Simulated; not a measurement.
# Ni4O8Fe2, PBE +U: a self-consistent calculation at fixed positions

Program: an electronic-structure code (development build), plane waves with its own PAW datasets. The cell is a known structure type with other elements put in, then strained and with its atoms displaced. It was generated, and needn't be a real material.

## Input

Lengths are in Å, energies in eV and positions fractional. Keys for the starting density, mixing and convergence are left out.

```yaml
crystal:
  lattice:
    - [0.001416, 4.069986, 3.997384]
    - [4.201782, -0.100757, 4.099557]
    - [4.112987, 4.083364, -0.011963]
  atoms:
    - { symbol: Ni, position: [0.626153, 0.595367, 0.639862], spin: 2.0 }
    - { symbol: Ni, position: [0.114016, 0.572302, 0.675122], spin: 2.0 }
    - { symbol: Ni, position: [0.6044, 0.636081, 0.127621], spin: 2.0 }
    - { symbol: Ni, position: [0.581552, 0.148759, 0.645519], spin: 2.0 }
    - { symbol: O, position: [0.39676, 0.364356, 0.405764] }
    - { symbol: O, position: [0.321448, 0.902204, 0.878699] }
    - { symbol: O, position: [0.411111, 0.321679, 0.842039] }
    - { symbol: O, position: [0.900074, 0.397096, 0.848392] }
    - { symbol: O, position: [0.788176, 0.391154, 0.388477] }
    - { symbol: O, position: [0.904068, 0.836938, 0.828071] }
    - { symbol: O, position: [0.38914, 0.853906, 0.366522] }
    - { symbol: O, position: [0.881915, 0.895873, 0.355947] }
    - { symbol: Fe, position: [0.960013, 0.002642, 0.012267], spin: 4.0 }
    - { symbol: Fe, position: [0.28209, 0.283914, 0.206693], spin: 4.0 }
kpoints:
  mp_grid: { grid: [4, 4, 4], shift: [0.0, 0.0, 0.0] }
magnetization:
  spin_polarized: true
scf:
  occupations: { method: tetrahedron }
hamiltonian:
  pseudopotentials: { kind: paw }
  xc: pbe
  hubbard:
    projectors: all-electron-ortho-atomic
    sites:
      - { species: Fe, l: d, u_eff: 1.91 }
      - { species: Ni, l: d, u_eff: 2.7 }
basis:
  ecutwfc: 420
```

## Result

- Free energy: -36840.0914 eV per cell, -2631.4351 eV per atom (its zero depends on the PAW datasets)
- Valence electrons: 152
- k-points at the start of the run: 36
- Spin: collinear
- Total spin moment of the cell: about 3.1 μB

Electrons near each atom are the smooth valence density's integral over a sphere (radii in Å: Ni 1.38, O 0.95, Fe 1.40). The spheres may overlap, only waves up to 11 Å⁻¹ are summed, and the values aren't ionic charges. The spin moments are the program's own, from other spheres that don't overlap.

| Atom | Electrons | Spin moment, μB |
|---|---|---|
| Ni 1 | 17.76 | -1.43 |
| Ni 2 | 19.25 | -0.68 |
| Ni 3 | 18.17 | -1.29 |
| Ni 4 | 19.72 | -0.83 |
| O 5 | 5.80 | 0.02 |
| O 6 | 5.71 | 0.10 |
| O 7 | 6.08 | -0.01 |
| O 8 | 5.91 | 0.03 |
| O 9 | 5.71 | -0.03 |
| O 10 | 5.72 | 0.01 |
| O 11 | 5.60 | 0.10 |
| O 12 | 5.71 | 0.08 |
| Fe 13 | 17.21 | 2.84 |
| Fe 14 | 15.80 | 3.24 |

Long-wave Fourier components of the smooth valence density, as its integral over the cell times exp(-iG·r), in electrons:

| h k l | d, Å | Re | Im |
|---|---|---|---|
| 0 1 0 | 4.861 | -17.0 | 1.38 |
| 0 0 1 | 4.724 | -1.79 | 15.7 |
| 1 1 1 | 4.705 | -11.4 | -12.9 |
| 1 0 0 | 4.701 | -16.2 | 8.94 |
| 0 1 1 | 4.155 | 10.8 | -2.67 |
| 1 0 1 | 4.125 | 7.89 | 1.52 |
| 1 1 0 | 4.053 | -1.18 | 7.60 |
| 1 -1 0 | 2.958 | 23.5 | -7.40 |
| 1 2 1 | 2.933 | 20.8 | 2.61 |
| 0 1 -1 | 2.932 | 17.8 | 9.92 |
| 1 1 2 | 2.898 | 22.9 | -3.44 |
| 1 0 -1 | 2.870 | 20.9 | -7.35 |
| 2 1 1 | 2.852 | 22.1 | -2.41 |
| 0 2 1 | 2.534 | 22.8 | 23.0 |

This state isn't known to be the ground state.
